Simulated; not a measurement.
# S2SbPb, PBE: a self-consistent calculation at fixed positions

Program: an electronic-structure code (development build), plane waves with its own PAW datasets. The cell is a known structure type with other elements put in, at an estimated volume. It was generated, and needn't be a real material.

## Input

Lengths are in Å, energies in eV and positions fractional. Keys for the starting density, mixing and convergence are left out.

```yaml
crystal:
  lattice:
    - [4.065938, 0.0, 0.0]
    - [0.0, 4.065938, 0.0]
    - [0.0, 0.0, 5.750112]
  atoms:
    - { symbol: S, position: [0.0, 0.0, 0.0] }
    - { symbol: S, position: [0.5, 0.5, 0.5] }
    - { symbol: Sb, position: [0.0, 0.0, 0.5] }
    - { symbol: Pb, position: [0.5, 0.5, 0.0] }
kpoints:
  mp_grid: { grid: [5, 5, 3], shift: [0.0, 0.0, 0.0] }
magnetization:
  spin_polarized: false
scf:
  occupations: { method: fermi_dirac, width: 0.076 }
  lower_state_search: "off"
hamiltonian:
  pseudopotentials: { kind: paw }
  xc: pbe
basis:
  ecutwfc: 420
```

## Result

- Free energy: -20195.7237 eV per cell, -5048.9309 eV per atom (its zero depends on the PAW datasets)
- Energy extrapolated to zero smearing: -20195.7001 eV per cell
- Valence electrons: 41
- k-points at the start of the run: 12
- Spin: not polarised

Electrons near each atom are the smooth valence density's integral over a sphere (radii in Å: S 1.32, Sb 1.40, Pb 1.40). The spheres may overlap, only waves up to 11 Å⁻¹ are summed, and the values aren't ionic charges.

| Atom | Electrons |
|---|---|
| S 1 | 5.27 |
| S 2 | 5.23 |
| Sb 3 | 12.88 |
| Pb 4 | 11.93 |

Long-wave Fourier components of the smooth valence density, as its integral over the cell times exp(-iG·r), in electrons:

| h k l | d, Å | Re | Im |
|---|---|---|---|
| 0 0 1 | 5.750 | -1.18 | 0.00 |
| 0 1 0 | 4.066 | 1.25 | 0.00 |
| 1 0 0 | 4.066 | 1.25 | 0.00 |
| 0 1 1 | 3.320 | -11.6 | 0.00 |
| 0 1 -1 | 3.320 | -11.6 | 0.00 |
| 1 0 1 | 3.320 | -11.6 | 0.00 |
| 1 0 -1 | 3.320 | -11.6 | 0.00 |
| 0 0 2 | 2.875 | 20.6 | 0.00 |
| 1 1 0 | 2.875 | 20.5 | 0.00 |
| 1 -1 0 | 2.875 | 20.5 | 0.00 |
| 1 1 1 | 2.571 | -1.40 | 0.00 |
| 1 1 -1 | 2.571 | -1.40 | 0.00 |
| 1 -1 1 | 2.571 | -1.40 | 0.00 |
| 1 -1 -1 | 2.571 | -1.40 | 0.00 |

This state isn't known to be the ground state.
